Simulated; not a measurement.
# NaF6P, r2SCAN: a self-consistent calculation at fixed positions

Program: an electronic-structure code (development build), plane waves with its own PAW datasets. The cell is a known structure type with other elements put in, at an estimated volume, with no exact symmetry. It was generated, and needn't be a real material.

## Input

Lengths are in Å, energies in eV and positions fractional. Keys for the starting density, mixing and convergence are left out.

```yaml
crystal:
  lattice:
    - [0.03433176, 3.7342803, 3.74986063]
    - [3.68168077, -0.03946179, 3.82365418]
    - [3.70950134, 3.83589441, -0.06728235]
  atoms:
    - { symbol: Na, position: [0.52014, 0.486503, 0.489954] }
    - { symbol: F, position: [0.805074, 0.207596, 0.180058] }
    - { symbol: F, position: [0.222046, 0.775436, 0.204874] }
    - { symbol: F, position: [0.215275, 0.802945, 0.795945] }
    - { symbol: F, position: [0.792788, 0.186525, 0.817107] }
    - { symbol: F, position: [0.185875, 0.199167, 0.805889] }
    - { symbol: F, position: [0.801355, 0.802129, 0.198056] }
    - { symbol: P, position: [0.003157, 0.990987, 0.007021] }
kpoints:
  mp_grid: { grid: [4, 4, 4], shift: [0.0, 0.0, 0.5] }
magnetization:
  spin_polarized: false
scf:
  occupations: { method: fermi_dirac }
  lower_state_search: "off"
hamiltonian:
  pseudopotentials: { kind: paw }
  xc: r2scan
basis:
  ecutwfc: 500
```

## Result

- Free energy: -7110.0928 eV per cell, -888.7616 eV per atom (its zero depends on the PAW datasets)
- Energy extrapolated to zero smearing: -7110.0928 eV per cell
- Valence electrons: 56
- k-points at the start of the run: 32
- Spin: not polarised

Electrons near each atom are the smooth valence density's integral over a sphere (radii in Å: Na 1.40, F 0.96, P 1.39). The spheres may overlap, only waves up to 11 Å⁻¹ are summed, and the values aren't ionic charges.

| Atom | Electrons |
|---|---|
| Na 1 | 8.36 |
| F 2 | 7.07 |
| F 3 | 6.92 |
| F 4 | 7.03 |
| F 5 | 7.00 |
| F 6 | 7.01 |
| F 7 | 7.00 |
| P 8 | 15.38 |

Long-wave Fourier components of the smooth valence density, as its integral over the cell times exp(-iG·r), in electrons:

| h k l | d, Å | Re | Im |
|---|---|---|---|
| 0 0 1 | 4.423 | 8.15 | -0.56 |
| 0 1 0 | 4.379 | 6.29 | -0.24 |
| 1 1 1 | 4.323 | 7.68 | -0.16 |
| 1 0 0 | 4.269 | 5.79 | 0.70 |
| 1 1 0 | 3.818 | 24.1 | -0.85 |
| 1 0 1 | 3.803 | 23.3 | 1.07 |
| 0 1 1 | 3.678 | 23.6 | 1.09 |
| 0 1 -1 | 2.746 | 1.37 | -2.55 |
| 1 1 2 | 2.666 | 1.92 | 0.74 |
| 1 2 1 | 2.652 | 1.52 | 2.25 |
| 1 0 -1 | 2.646 | 1.48 | -0.22 |
| 2 1 1 | 2.646 | 0.84 | -1.66 |
| 1 -1 0 | 2.622 | 0.01 | 0.80 |
| 1 0 2 | 2.321 | -5.63 | 1.68 |

This state isn't known to be the ground state.
